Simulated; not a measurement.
# B3LiCa4N6, PBE: a self-consistent calculation at fixed positions

Program: an electronic-structure code (development build), plane waves with its own PAW datasets. The cell is strained, with displaced atoms. It was generated, and needn't be a real material.

## Input

Lengths are in Å, energies in eV and positions fractional. Keys for the starting density, mixing and convergence are left out.

```yaml
crystal:
  lattice:
    - [-3.530173, 3.595929, 3.610407]
    - [3.548727, -3.485233, 3.518263]
    - [3.509763, 3.464822, -3.49971]
  atoms:
    - { symbol: B, position: [0.012977, 0.5145, 0.514919] }
    - { symbol: B, position: [0.505986, 0.000878, 0.497588] }
    - { symbol: B, position: [0.500944, 0.50534, 7.4e-05] }
    - { symbol: Li, position: [0.014184, 0.001624, 0.004111] }
    - { symbol: Ca, position: [0.491264, 0.504833, 0.495585] }
    - { symbol: Ca, position: [0.48612, 0.99147, 0.987052] }
    - { symbol: Ca, position: [0.980066, 0.993452, 0.497809] }
    - { symbol: Ca, position: [0.988563, 0.509703, 0.993529] }
    - { symbol: "N", position: [0.00974, 0.317302, 0.31356] }
    - { symbol: "N", position: [0.326965, 0.010866, 0.317239] }
    - { symbol: "N", position: [0.986026, 0.691489, 0.686162] }
    - { symbol: "N", position: [0.695765, 0.004253, 0.671927] }
    - { symbol: "N", position: [0.298262, 0.316194, 0.989776] }
    - { symbol: "N", position: [0.702968, 0.701576, 0.016839] }
kpoints:
  mp_grid: { grid: [4, 4, 4], shift: [0.0, 0.5, 0.5] }
magnetization:
  spin_polarized: false
scf:
  occupations: { method: fermi_dirac }
  lower_state_search: "off"
hamiltonian:
  pseudopotentials: { kind: paw }
  xc: pbe
basis:
  ecutwfc: 420
```

## Result

- Free energy: -10259.4256 eV per cell, -732.8161 eV per atom (its zero depends on the PAW datasets)
- Energy extrapolated to zero smearing: -10259.4256 eV per cell
- Valence electrons: 82
- k-points at the start of the run: 32
- Spin: not polarised

Electrons near each atom are the smooth valence density's integral over a sphere (radii in Å: B 1.15, Li 1.40, Ca 1.40, N 1.02). The spheres may overlap, only waves up to 11 Å⁻¹ are summed, and the values aren't ionic charges.

| Atom | Electrons |
|---|---|
| B 1 | 4.31 |
| B 2 | 4.84 |
| B 3 | 4.29 |
| Li 4 | 3.23 |
| Ca 5 | 8.53 |
| Ca 6 | 8.49 |
| Ca 7 | 8.61 |
| Ca 8 | 8.55 |
| N 9 | 5.02 |
| N 10 | 5.15 |
| N 11 | 5.14 |
| N 12 | 5.21 |
| N 13 | 5.07 |
| N 14 | 5.09 |

Long-wave Fourier components of the smooth valence density, as its integral over the cell times exp(-iG·r), in electrons:

| h k l | d, Å | Re | Im |
|---|---|---|---|
| 1 0 0 | 5.095 | 3.06 | 0.52 |
| 0 1 0 | 5.028 | 2.75 | 1.49 |
| 1 -1 0 | 5.006 | 3.09 | 0.40 |
| 1 0 -1 | 5.001 | 3.12 | -1.80 |
| 0 0 1 | 4.976 | 1.76 | 0.37 |
| 0 1 -1 | 4.938 | 1.64 | 0.27 |
| 1 1 -1 | 3.563 | -8.70 | -2.71 |
| 1 -1 -1 | 3.529 | -8.77 | -1.23 |
| 1 -1 1 | 3.529 | -8.06 | -2.99 |
| 1 1 0 | 2.933 | -11.1 | 1.01 |
| 2 0 -1 | 2.928 | -8.96 | -0.45 |
| 2 -1 0 | 2.920 | -7.58 | -0.17 |
| 1 0 1 | 2.913 | -8.45 | -0.46 |
| 2 -1 -1 | 2.902 | -9.37 | -1.37 |

This state isn't known to be the ground state.
